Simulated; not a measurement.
# NiO2Ag2Tl4Cl4, a composed functional: a self-consistent calculation at fixed positions

Program: an electronic-structure code (development build), plane waves with its own PAW datasets. The cell is a stack of two films. It was generated, and needn't be a real material.

## Input

Lengths are in Å, energies in eV and positions fractional. Keys for the starting density, mixing and convergence are left out.

```yaml
crystal:
  lattice:
    - [3.222927, 0.112067, -0.097924]
    - [-0.801988, -3.175273, 0.049392]
    - [-0.782366, -0.239426, 26.595904]
  atoms:
    - { symbol: Ni, position: [0.898627, 0.978762, 0.113059] }
    - { symbol: O, position: [0.685334, 0.306794, 0.08148] }
    - { symbol: O, position: [0.129348, 0.616624, 0.12685] }
    - { symbol: Ag, position: [0.238987, 0.604446, 0.02161] }
    - { symbol: Ag, position: [0.631996, 0.278294, 0.170103] }
    - { symbol: Tl, position: [0.299571, 0.365201, 0.354427] }
    - { symbol: Tl, position: [0.258746, 0.245393, 0.552431] }
    - { symbol: Tl, position: [0.270668, 0.286357, 0.755318] }
    - { symbol: Tl, position: [0.311021, 0.28746, 0.941023] }
    - { symbol: Cl, position: [0.74099, 0.82546, 0.267232] }
    - { symbol: Cl, position: [0.790396, 0.748678, 0.449895] }
    - { symbol: Cl, position: [0.809086, 0.85795, 0.649597] }
    - { symbol: Cl, position: [0.740728, 0.769282, 0.845616] }
kpoints:
  mp_grid: { grid: [6, 6, 1], shift: [0.5, 0.5, 0.0] }
magnetization:
  spin_polarized: false
scf:
  occupations: { method: fermi_dirac, width: 0.0261 }
  lower_state_search: "off"
hamiltonian:
  pseudopotentials: { kind: paw }
  xc: { exchange: r2scan, correlation: pbesol }
basis:
  ecutwfc: 500
```

## Result

- Free energy: -72449.3972 eV per cell, -5573.0306 eV per atom (its zero depends on the PAW datasets)
- Energy extrapolated to zero smearing: -72449.3843 eV per cell
- Valence electrons: 148
- k-points at the start of the run: 18
- Spin: not polarised

Electrons near each atom are the smooth valence density's integral over a sphere (radii in Å: Ni 1.38, O 0.95, Ag 1.40, Tl 1.40, Cl 1.28). The spheres may overlap, only waves up to 11 Å⁻¹ are summed, and the values aren't ionic charges.

| Atom | Electrons |
|---|---|
| Ni 1 | 19.93 |
| O 2 | 5.79 |
| O 3 | 5.88 |
| Ag 4 | 18.06 |
| Ag 5 | 18.26 |
| Tl 6 | 11.15 |
| Tl 7 | 11.13 |
| Tl 8 | 11.14 |
| Tl 9 | 11.31 |
| Cl 10 | 6.20 |
| Cl 11 | 6.17 |
| Cl 12 | 6.17 |
| Cl 13 | 6.20 |

Long-wave Fourier components of the smooth valence density, as its integral over the cell times exp(-iG·r), in electrons:

| h k l | d, Å | Re | Im |
|---|---|---|---|
| 0 0 1 | 26.558 | 35.6 | -24.2 |
| 0 0 2 | 13.279 | 11.2 | -30.0 |
| 0 0 3 | 8.852 | -8.01 | -21.7 |
| 0 0 4 | 6.639 | -13.8 | -6.79 |
| 0 0 5 | 5.311 | -1.61 | 28.4 |
| 0 0 6 | 4.426 | 5.59 | 8.83 |
| 0 0 7 | 3.794 | 10.6 | -0.75 |
| 0 0 8 | 3.320 | 9.49 | -9.24 |
| 0 1 0 | 3.145 | -7.31 | -17.3 |
| 0 1 1 | 3.129 | -7.09 | 1.20 |
| 0 1 -1 | 3.118 | -2.60 | 1.56 |
| 1 0 0 | 3.094 | 0.14 | -7.61 |
| 1 0 -1 | 3.092 | -13.9 | 0.56 |
| 0 1 2 | 3.071 | -13.1 | -3.93 |

This state isn't known to be the ground state.
